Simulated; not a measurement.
# CaMg2Bi2, r2SCAN: a self-consistent calculation at fixed positions

Program: an electronic-structure code (development build), plane waves with its own PAW datasets. The cell matches entry 4326718 of the Crystallography Open Database, at 0.998 times its volume per atom.

## Input

Lengths are in Å, energies in eV and positions fractional. Keys for the starting density, mixing and convergence are left out.

```yaml
crystal:
  lattice:
    - [4.721048, 0.0, 0.0]
    - [-2.360524, 4.08855, 0.0]
    - [0.0, 0.0, 7.647066]
  atoms:
    - { symbol: Ca, position: [0.0, 0.0, 0.0] }
    - { symbol: Mg, position: [0.3333, 0.6667, 0.6301] }
    - { symbol: Mg, position: [0.6667, 0.3333, 0.3699] }
    - { symbol: Bi, position: [0.3333, 0.6667, 0.2413] }
    - { symbol: Bi, position: [0.6667, 0.3333, 0.7587] }
kpoints:
  mp_grid: { grid: [5, 5, 3], shift: [0.0, 0.0, 0.5] }
magnetization:
  spin_polarized: false
scf:
  occupations: { method: fermi_dirac }
  lower_state_search: "off"
hamiltonian:
  pseudopotentials: { kind: paw }
  xc: r2scan
basis:
  ecutwfc: 500
```

## Result

- Free energy: -30500.0927 eV per cell, -6100.0185 eV per atom (its zero depends on the PAW datasets)
- Energy extrapolated to zero smearing: -30500.0925 eV per cell
- Valence electrons: 60
- k-points at the start of the run: 24
- Spin: not polarised

Electrons near each atom are the smooth valence density's integral over a sphere (radii in Å: Ca 1.40, Mg 1.40, Bi 1.40). The spheres may overlap, only waves up to 11 Å⁻¹ are summed, and the values aren't ionic charges.

| Atom | Electrons |
|---|---|
| Ca 1 | 8.35 |
| Mg 2 | 8.85 |
| Mg 3 | 8.85 |
| Bi 4 | 13.09 |
| Bi 5 | 13.09 |

Long-wave Fourier components of the smooth valence density, as its integral over the cell times exp(-iG·r), in electrons:

| h k l | d, Å | Re | Im |
|---|---|---|---|
| 0 0 1 | 7.647 | -2.36 | 0.00 |
| 0 1 0 | 4.088 | -11.6 | 0.00 |
| 1 0 0 | 4.088 | -11.6 | 0.00 |
| 1 -1 0 | 4.088 | -11.6 | 0.00 |
| 0 0 2 | 3.824 | -14.2 | 0.00 |
| 0 1 1 | 3.606 | 17.9 | 0.00 |
| 0 1 -1 | 3.606 | 4.16 | 0.00 |
| 1 0 1 | 3.606 | 4.16 | 0.00 |
| 1 0 -1 | 3.606 | 17.9 | 0.00 |
| 1 -1 1 | 3.606 | 17.9 | 0.00 |
| 1 -1 -1 | 3.606 | 4.17 | 0.00 |
| 0 1 2 | 2.793 | 26.1 | 0.00 |
| 0 1 -2 | 2.793 | -0.28 | 0.00 |
| 1 0 2 | 2.793 | -0.28 | 0.00 |

This state isn't known to be the ground state.
